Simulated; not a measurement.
# HSiSrGa, r2SCAN: a self-consistent calculation at fixed positions

Program: an electronic-structure code (development build), plane waves with its own PAW datasets. The cell is a known structure type with other elements put in, at an estimated volume. It was generated, and needn't be a real material.

## Input

Lengths are in Å, energies in eV and positions fractional. Keys for the starting density, mixing and convergence are left out.

```yaml
crystal:
  lattice:
    - [2.127446, 3.684843, 0.0]
    - [-2.127446, 3.684843, 0.0]
    - [0.0, 0.0, 5.026243]
  atoms:
    - { symbol: H, position: [0.6667, 0.6666, 0.9067] }
    - { symbol: Si, position: [0.3333, 0.3334, 0.4352] }
    - { symbol: Sr, position: [0.0, 0.0, 0.0] }
    - { symbol: Ga, position: [0.6667, 0.6666, 0.5567] }
kpoints:
  mp_grid: { grid: [5, 5, 4], shift: [0.0, 0.0, 0.0] }
magnetization:
  spin_polarized: false
scf:
  occupations: { method: fermi_dirac, width: 0.0259 }
  lower_state_search: "off"
hamiltonian:
  pseudopotentials: { kind: paw }
  xc: r2scan
basis:
  ecutwfc: 500
```

## Result

- Free energy: -8002.3548 eV per cell, -2000.5887 eV per atom (its zero depends on the PAW datasets)
- Energy extrapolated to zero smearing: -8002.3548 eV per cell
- Valence electrons: 28
- k-points at the start of the run: 33
- Spin: not polarised

Electrons near each atom are the smooth valence density's integral over a sphere (radii in Å: H 0.66, Si 1.40, Sr 1.40, Ga 1.40). The spheres may overlap, only waves up to 11 Å⁻¹ are summed, and the values aren't ionic charges.

| Atom | Electrons |
|---|---|
| H 1 | 0.69 |
| Si 2 | 3.28 |
| Sr 3 | 8.03 |
| Ga 4 | 12.21 |

Long-wave Fourier components of the smooth valence density, as its integral over the cell times exp(-iG·r), in electrons:

| h k l | d, Å | Re | Im |
|---|---|---|---|
| 0 0 1 | 5.026 | -4.97 | 3.33 |
| 0 1 0 | 3.685 | -0.69 | 7.83 |
| 1 0 0 | 3.685 | -0.69 | 7.84 |
| 1 1 0 | 3.685 | -0.69 | -7.84 |
| 0 1 1 | 2.972 | 5.49 | -7.54 |
| 0 1 -1 | 2.972 | 12.4 | -4.44 |
| 1 0 1 | 2.972 | 5.49 | -7.54 |
| 1 0 -1 | 2.972 | 12.4 | -4.45 |
| 1 1 1 | 2.972 | 12.4 | 4.45 |
| 1 1 -1 | 2.972 | 5.49 | 7.54 |
| 0 0 2 | 2.513 | 10.4 | -4.44 |
| 1 2 0 | 2.127 | 10.5 | 0.00 |
| 1 -1 0 | 2.127 | 10.5 | 0.00 |
| 2 1 0 | 2.127 | 10.5 | 0.00 |

This state isn't known to be the ground state.
